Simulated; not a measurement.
# Sb4As2Se4, r2SCAN: a self-consistent calculation at fixed positions

Program: an electronic-structure code (development build), plane waves with its own PAW datasets. The cell is a known structure type with other elements put in, then strained and with its atoms displaced. It was generated, and needn't be a real material.

## Input

Lengths are in Å, energies in eV and positions fractional. Keys for the starting density, mixing and convergence are left out.

```yaml
crystal:
  lattice:
    - [-0.053484, 4.213452, -0.021125]
    - [5.718378, -2.17934, -0.017212]
    - [-0.018306, 2.167642, -11.678526]
  atoms:
    - { symbol: Sb, position: [0.945087, 0.740119, 0.826993] }
    - { symbol: Sb, position: [0.051929, 0.265018, 0.172383] }
    - { symbol: Sb, position: [0.80167, 0.221106, 0.599437] }
    - { symbol: Sb, position: [0.202962, 0.795365, 0.393878] }
    - { symbol: As, position: [0.392125, 0.77321, 0.984715] }
    - { symbol: As, position: [0.607172, 0.233101, 0.015501] }
    - { symbol: Se, position: [0.227667, 0.182936, 0.764165] }
    - { symbol: Se, position: [0.799028, 0.82232, 0.234756] }
    - { symbol: Se, position: [0.585306, 0.773746, 0.595171] }
    - { symbol: Se, position: [0.393572, 0.217251, 0.416015] }
kpoints:
  mp_grid: { grid: [5, 3, 2], shift: [0.5, 0.5, 0.0] }
magnetization:
  spin_polarized: false
scf:
  occupations: { method: fermi_dirac }
  lower_state_search: "off"
hamiltonian:
  pseudopotentials: { kind: paw }
  xc: r2scan
basis:
  ecutwfc: 500
```

## Result

- Free energy: -57639.5438 eV per cell, -5763.9544 eV per atom (its zero depends on the PAW datasets)
- Energy extrapolated to zero smearing: -57639.5417 eV per cell
- Valence electrons: 154
- k-points at the start of the run: 16
- Spin: not polarised

Electrons near each atom are the smooth valence density's integral over a sphere (radii in Å: Sb 1.40, As 1.40, Se 1.40). The spheres may overlap, only waves up to 11 Å⁻¹ are summed, and the values aren't ionic charges.

| Atom | Electrons |
|---|---|
| Sb 1 | 12.93 |
| Sb 2 | 12.95 |
| Sb 3 | 12.91 |
| Sb 4 | 12.97 |
| As 5 | 13.84 |
| As 6 | 13.84 |
| Se 7 | 14.98 |
| Se 8 | 14.99 |
| Se 9 | 15.00 |
| Se 10 | 15.09 |

Long-wave Fourier components of the smooth valence density, as its integral over the cell times exp(-iG·r), in electrons:

| h k l | d, Å | Re | Im |
|---|---|---|---|
| 0 0 1 | 11.667 | -3.96 | 0.48 |
| 0 0 2 | 5.834 | 2.94 | -0.87 |
| 0 1 0 | 5.690 | 24.1 | -0.35 |
| 0 1 1 | 5.126 | -4.51 | -0.22 |
| 0 1 -1 | 5.103 | -5.81 | 1.95 |
| 0 1 2 | 4.085 | -18.9 | -0.52 |
| 0 1 -2 | 4.062 | 12.1 | -4.14 |
| 1 -1 1 | 3.932 | -3.01 | 0.10 |
| 1 -1 0 | 3.922 | 5.40 | -2.16 |
| 0 0 3 | 3.889 | 4.75 | -0.08 |
| 1 0 1 | 3.871 | 3.95 | -1.78 |
| 1 0 0 | 3.857 | -6.64 | -1.79 |
| 1 -1 2 | 3.557 | 1.57 | 0.95 |
| 1 -1 -1 | 3.534 | -8.86 | 0.11 |

This state isn't known to be the ground state.
